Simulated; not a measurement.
# Ti2Sb4K2, PBE: a self-consistent calculation at fixed positions

Program: an electronic-structure code (development build), plane waves with its own PAW datasets. The cell is a known structure type with other elements put in, then strained and with its atoms displaced. It was generated, and needn't be a real material.

## Input

Lengths are in Å, energies in eV and positions fractional. Keys for the starting density, mixing and convergence are left out.

```yaml
crystal:
  lattice:
    - [0.07127, 4.535025, -0.063208]
    - [4.605083, 0.07127, 0.012172]
    - [2.305475, 2.472957, -12.010917]
  atoms:
    - { symbol: Ti, position: [0.741431, 0.238424, 0.499217] }
    - { symbol: Ti, position: [0.291793, 0.735331, 0.517952] }
    - { symbol: Sb, position: [0.473484, 0.97348, 0.999472] }
    - { symbol: Sb, position: [0.969122, 0.480461, 0.990704] }
    - { symbol: Sb, position: [0.278726, 0.274557, 0.379475] }
    - { symbol: Sb, position: [0.691845, 0.714973, 0.642048] }
    - { symbol: K, position: [0.098224, 0.075035, 0.796176] }
    - { symbol: K, position: [0.876769, 0.844489, 0.23612] }
kpoints:
  mp_grid: { grid: [4, 4, 2], shift: [0.0, 0.0, 0.5] }
magnetization:
  spin_polarized: false
scf:
  occupations: { method: fermi_dirac }
  lower_state_search: "off"
hamiltonian:
  pseudopotentials: { kind: paw }
  xc: pbe
basis:
  ecutwfc: 420
```

## Result

- Free energy: -34014.2401 eV per cell, -4251.7800 eV per atom (its zero depends on the PAW datasets)
- Energy extrapolated to zero smearing: -34014.1228 eV per cell
- Valence electrons: 102
- k-points at the start of the run: 16
- Spin: not polarised

Electrons near each atom are the smooth valence density's integral over a sphere (radii in Å: Ti 1.40, Sb 1.40, K 1.40). The spheres may overlap, only waves up to 11 Å⁻¹ are summed, and the values aren't ionic charges.

| Atom | Electrons |
|---|---|
| Ti 1 | 10.81 |
| Ti 2 | 10.76 |
| Sb 3 | 12.98 |
| Sb 4 | 12.97 |
| Sb 5 | 13.31 |
| Sb 6 | 13.29 |
| K 7 | 7.90 |
| K 8 | 7.84 |

Long-wave Fourier components of the smooth valence density, as its integral over the cell times exp(-iG·r), in electrons:

| h k l | d, Å | Re | Im |
|---|---|---|---|
| 0 0 1 | 11.982 | -10.5 | 3.14 |
| 0 0 2 | 5.991 | 30.5 | 2.45 |
| 0 1 0 | 4.526 | 5.10 | 2.84 |
| 0 1 1 | 4.516 | -4.35 | 1.93 |
| 1 0 1 | 4.476 | 1.89 | -0.23 |
| 1 0 0 | 4.430 | 0.93 | 0.85 |
| 0 1 -1 | 3.999 | 13.5 | 0.87 |
| 0 0 3 | 3.994 | 14.6 | 3.30 |
| 1 0 2 | 3.990 | 10.4 | 2.32 |
| 0 1 2 | 3.978 | 18.0 | -3.24 |
| 1 0 -1 | 3.895 | 14.8 | 1.56 |
| 1 0 3 | 3.340 | -21.3 | 4.45 |
| 0 1 -2 | 3.330 | -29.7 | -6.54 |
| 0 1 3 | 3.310 | -27.2 | 2.10 |

This state isn't known to be the ground state.
